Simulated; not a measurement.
# O6Sr2ReDy, a composed functional: a self-consistent calculation at fixed positions

Program: an electronic-structure code (development build), plane waves with its own PAW datasets. The cell is a slab in vacuum. It was generated, and needn't be a real material.

## Input

Lengths are in Å, energies in eV and positions fractional. Keys for the starting density, mixing and convergence are left out.

```yaml
crystal:
  lattice:
    - [5.738815, 0.0, 0.0]
    - [2.841396, -4.978997, 0.0]
    - [0.0, 0.0, 14.418115]
  atoms:
    - { symbol: O, position: [0.357897, 0.383126, 0.122583] }
    - { symbol: O, position: [0.566709, 0.030883, 0.281736] }
    - { symbol: O, position: [0.030431, 0.067588, 0.277136] }
    - { symbol: O, position: [0.879868, 0.378618, 0.121584] }
    - { symbol: O, position: [0.050084, 0.532772, 0.28711] }
    - { symbol: O, position: [0.356546, 0.874235, 0.120216] }
    - { symbol: Sr, position: [0.538737, 0.538138, 0.287016] }
    - { symbol: Sr, position: [0.881115, 0.870072, 0.127742] }
    - { symbol: Re, position: [0.202036, 0.236534, 0.207587] }
    - { symbol: Dy, position: [0.544771, 0.509297, 0.037371] }
kpoints:
  mp_grid: { grid: [4, 4, 1], shift: [0.0, 0.5, 0.0] }
magnetization:
  spin_polarized: false
scf:
  occupations: { method: cold, width: 0.2262 }
hamiltonian:
  pseudopotentials: { kind: paw }
  xc: { exchange: r2scan, correlation: pbesol }
basis:
  ecutwfc: 500
```

## Result

- Free energy: -32067.1038 eV per cell, -3206.7104 eV per atom (its zero depends on the PAW datasets)
- Energy extrapolated to zero smearing: -32067.0378 eV per cell
- Valence electrons: 91
- k-points at the start of the run: 8
- Spin: not polarised

Electrons near each atom are the smooth valence density's integral over a sphere (radii in Å: O 0.95, Sr 1.40, Re 1.40, Dy 1.40). The spheres may overlap, only waves up to 11 Å⁻¹ are summed, and the values aren't ionic charges.

| Atom | Electrons |
|---|---|
| O 1 | 5.85 |
| O 2 | 5.56 |
| O 3 | 5.63 |
| O 4 | 5.76 |
| O 5 | 5.67 |
| O 6 | 5.68 |
| Sr 7 | 7.91 |
| Sr 8 | 7.97 |
| Re 9 | 14.03 |
| Dy 10 | 18.28 |

Long-wave Fourier components of the smooth valence density, as the integral over the cell of the density times exp(-iG·r), in electrons:

| h k l | d, Å | Re | Im |
|---|---|---|---|
| 0 0 1 | 14.418 | 36.4 | -64.6 |
| 0 0 2 | 7.209 | -18.5 | -30.1 |
| 1 0 0 | 4.984 | -11.0 | -5.37 |
| 0 1 0 | 4.979 | -16.0 | -9.52 |
| 1 1 0 | 4.960 | 6.10 | -8.73 |
| 0 0 3 | 4.806 | 1.97 | -0.89 |
| 1 0 1 | 4.711 | -20.4 | 0.67 |
| 1 0 -1 | 4.711 | -4.26 | 1.19 |
| 0 1 1 | 4.706 | -24.2 | 2.54 |
| 0 1 -1 | 4.706 | -4.22 | -4.77 |
| 1 1 1 | 4.690 | 7.35 | -0.61 |
| 1 1 -1 | 4.690 | 16.4 | -10.8 |
| 1 0 2 | 4.100 | -19.2 | 13.6 |
| 1 0 -2 | 4.100 | -11.4 | 7.93 |

This state isn't known to be the ground state. Spin polarisation was switched off, and a magnetic state may lie much lower.
